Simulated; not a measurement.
# Ir6P6La3, PBEsol: a self-consistent calculation at fixed positions

Program: an electronic-structure code (development build), plane waves with its own PAW datasets. The cell is a known structure type with other elements put in, at an estimated volume. It was generated, and needn't be a real material.

## Input

Lengths are in Å, energies in eV and positions fractional. Keys for the starting density, mixing and convergence are left out.

```yaml
crystal:
  lattice:
    - [6.675621, 0.0, 0.0]
    - [-3.337811, 5.78126, 0.0]
    - [0.0, 0.0, 7.100801]
  atoms:
    - { symbol: Ir, position: [0.135, 0.0, 0.1667] }
    - { symbol: Ir, position: [0.0, 0.135, 0.83337] }
    - { symbol: Ir, position: [0.865, 0.865, 0.50003] }
    - { symbol: Ir, position: [0.5198, 0.0, 0.6667] }
    - { symbol: Ir, position: [0.0, 0.5198, 0.33337] }
    - { symbol: Ir, position: [0.4802, 0.4802, 3.0e-05] }
    - { symbol: P, position: [0.2279, 0.8875, 0.4581] }
    - { symbol: P, position: [0.1125, 0.3404, 0.12477] }
    - { symbol: P, position: [0.6596, 0.7721, 0.79143] }
    - { symbol: P, position: [0.8875, 0.2279, 0.5419] }
    - { symbol: P, position: [0.3404, 0.1125, 0.87523] }
    - { symbol: P, position: [0.7721, 0.6596, 0.20857] }
    - { symbol: La, position: [0.6034, 0.0, 0.1667] }
    - { symbol: La, position: [0.0, 0.6034, 0.83337] }
    - { symbol: La, position: [0.3966, 0.3966, 0.50003] }
kpoints:
  mp_grid: { grid: [3, 3, 3], shift: [0.0, 0.0, 0.5] }
magnetization:
  spin_polarized: false
scf:
  occupations: { method: gaussian, width: 0.0241 }
  lower_state_search: "off"
hamiltonian:
  pseudopotentials: { kind: paw }
  xc: pbesol
basis:
  ecutwfc: 420
```

## Result

- Free energy: -93733.5955 eV per cell, -6248.9064 eV per atom (its zero depends on the PAW datasets)
- Energy extrapolated to zero smearing: -93733.5932 eV per cell
- Valence electrons: 165
- k-points at the start of the run: 8
- Spin: not polarised

Electrons near each atom are the smooth valence density's integral over a sphere (radii in Å: Ir 1.40, P 1.39, La 1.40). The spheres may overlap, only waves up to 11 Å⁻¹ are summed, and the values aren't ionic charges.

| Atom | Electrons |
|---|---|
| Ir 1 | 16.28 |
| Ir 2 | 16.28 |
| Ir 3 | 16.28 |
| Ir 4 | 16.40 |
| Ir 5 | 16.40 |
| Ir 6 | 16.40 |
| P 7 | 5.31 |
| P 8 | 5.31 |
| P 9 | 5.31 |
| P 10 | 5.31 |
| P 11 | 5.31 |
| P 12 | 5.31 |
| La 13 | 8.25 |
| La 14 | 8.24 |
| La 15 | 8.25 |

Long-wave Fourier components of the smooth valence density, as its integral over the cell times exp(-iG·r), in electrons:

| h k l | d, Å | Re | Im |
|---|---|---|---|
| 0 1 0 | 5.781 | 17.4 | 0.00 |
| 1 -1 0 | 5.781 | 17.4 | 0.00 |
| 1 0 0 | 5.781 | 17.4 | 0.00 |
| 0 1 1 | 4.483 | -0.54 | 0.94 |
| 0 1 -1 | 4.483 | -14.4 | -25.0 |
| 1 0 1 | 4.483 | -14.4 | -25.0 |
| 1 0 -1 | 4.483 | -0.54 | 0.94 |
| 1 -1 1 | 4.483 | 1.08 | 0.00 |
| 1 -1 -1 | 4.483 | 28.9 | 0.00 |
| 1 -2 0 | 3.338 | -9.05 | 4.02 |
| 1 1 0 | 3.338 | -9.05 | 4.02 |
| 2 -1 0 | 3.338 | -9.05 | -4.02 |
| 0 1 2 | 3.025 | -11.9 | -20.6 |
| 0 1 -2 | 3.025 | -14.7 | 25.5 |

This state isn't known to be the ground state.
